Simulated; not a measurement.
# Li6Cl8Co, PBE +U: a self-consistent calculation at fixed positions

Program: an electronic-structure code (development build), plane waves with its own PAW datasets. The cell is a crystal's, with a point defect. It was generated, and needn't be a real material.

## Input

Lengths are in Å, energies in eV and positions fractional. Keys for the starting density, mixing and convergence are left out.

```yaml
crystal:
  lattice:
    - [0.015917, 5.218986, 5.305139]
    - [5.279901, 0.006607, 5.31445]
    - [5.321397, 5.269793, -0.03489]
  atoms:
    - { symbol: Li, position: [0.738451, 0.246229, 0.238692] }
    - { symbol: Cl, position: [0.238182, 0.764546, 0.25357] }
    - { symbol: Cl, position: [0.222177, 0.761339, 0.739503] }
    - { symbol: Cl, position: [0.763335, 0.247369, 0.751162] }
    - { symbol: Cl, position: [0.199461, 0.26304, 0.782928] }
    - { symbol: Cl, position: [0.754858, 0.760137, 0.224997] }
    - { symbol: Cl, position: [0.249678, 0.243248, 0.249481] }
    - { symbol: Cl, position: [0.749808, 0.736039, 0.74302] }
    - { symbol: Cl, position: [0.491995, 0.027154, 0.994492] }
    - { symbol: Li, position: [0.523921, 0.978055, 0.497451] }
    - { symbol: Li, position: [0.994692, 0.502092, 0.511614] }
    - { symbol: Li, position: [0.020993, 0.483766, 0.986189] }
    - { symbol: Li, position: [0.48103, 0.513555, 0.974036] }
    - { symbol: Li, position: [0.998975, 0.999427, 0.493413] }
    - { symbol: Co, position: [0.009698, 0.012153, 0.97718] }
kpoints:
  mp_grid: { grid: [3, 3, 3], shift: [0.0, 0.5, 0.0] }
magnetization:
  spin_polarized: false
scf:
  occupations: { method: cold, width: 0.0226 }
  lower_state_search: "off"
hamiltonian:
  pseudopotentials: { kind: paw }
  xc: pbe
  hubbard: { projectors: atomic, sites: [{ species: Co, l: d, u_eff: 4.79 }] }
total_charge: -1
basis:
  ecutwfc: 420
```

## Result

- Free energy: -14996.3147 eV per cell, -999.7543 eV per atom (its zero depends on the PAW datasets)
- Energy extrapolated to zero smearing: -14996.3149 eV per cell
- Valence electrons: 92
- k-points at the start of the run: 14
- Spin: not polarised

Electrons near each atom are the smooth valence density's integral over a sphere (radii in Å: Li 1.40, Cl 1.28, Co 1.39). The spheres may overlap, only waves up to 11 Å⁻¹ are summed, and the values aren't ionic charges.

| Atom | Electrons |
|---|---|
| Li 1 | 2.42 |
| Cl 2 | 6.21 |
| Cl 3 | 6.26 |
| Cl 4 | 6.25 |
| Cl 5 | 6.28 |
| Cl 6 | 6.20 |
| Cl 7 | 6.25 |
| Cl 8 | 6.25 |
| Cl 9 | 6.33 |
| Li 10 | 2.49 |
| Li 11 | 2.67 |
| Li 12 | 2.72 |
| Li 13 | 2.49 |
| Li 14 | 2.61 |
| Co 15 | 16.19 |

Eigenvalues of the Hubbard occupation matrices (for one spin):

- Co 15 3d: 0.18 0.89 0.98 0.98 0.99

Long-wave Fourier components of the smooth valence density, as its integral over the cell times exp(-iG·r), in electrons:

| h k l | d, Å | Re | Im |
|---|---|---|---|
| 0 0 1 | 6.154 | 20.6 | 6.69 |
| 1 1 1 | 6.100 | 11.9 | 4.36 |
| 0 1 0 | 6.089 | 19.7 | 1.78 |
| 1 0 0 | 6.075 | 16.0 | -4.66 |
| 1 1 0 | 5.327 | 3.63 | -2.48 |
| 0 1 1 | 5.292 | 17.3 | -4.10 |
| 1 0 1 | 5.241 | 3.39 | 2.60 |
| 1 0 -1 | 3.763 | 10.1 | -5.60 |
| 0 1 -1 | 3.752 | 9.72 | -3.28 |
| 1 2 1 | 3.746 | 9.76 | 0.36 |
| 1 1 2 | 3.744 | 9.45 | 3.24 |
| 2 1 1 | 3.720 | 10.1 | 0.51 |
| 1 -1 0 | 3.704 | 9.71 | 0.64 |
| 1 1 -1 | 3.220 | 7.68 | -5.07 |

This state isn't known to be the ground state.
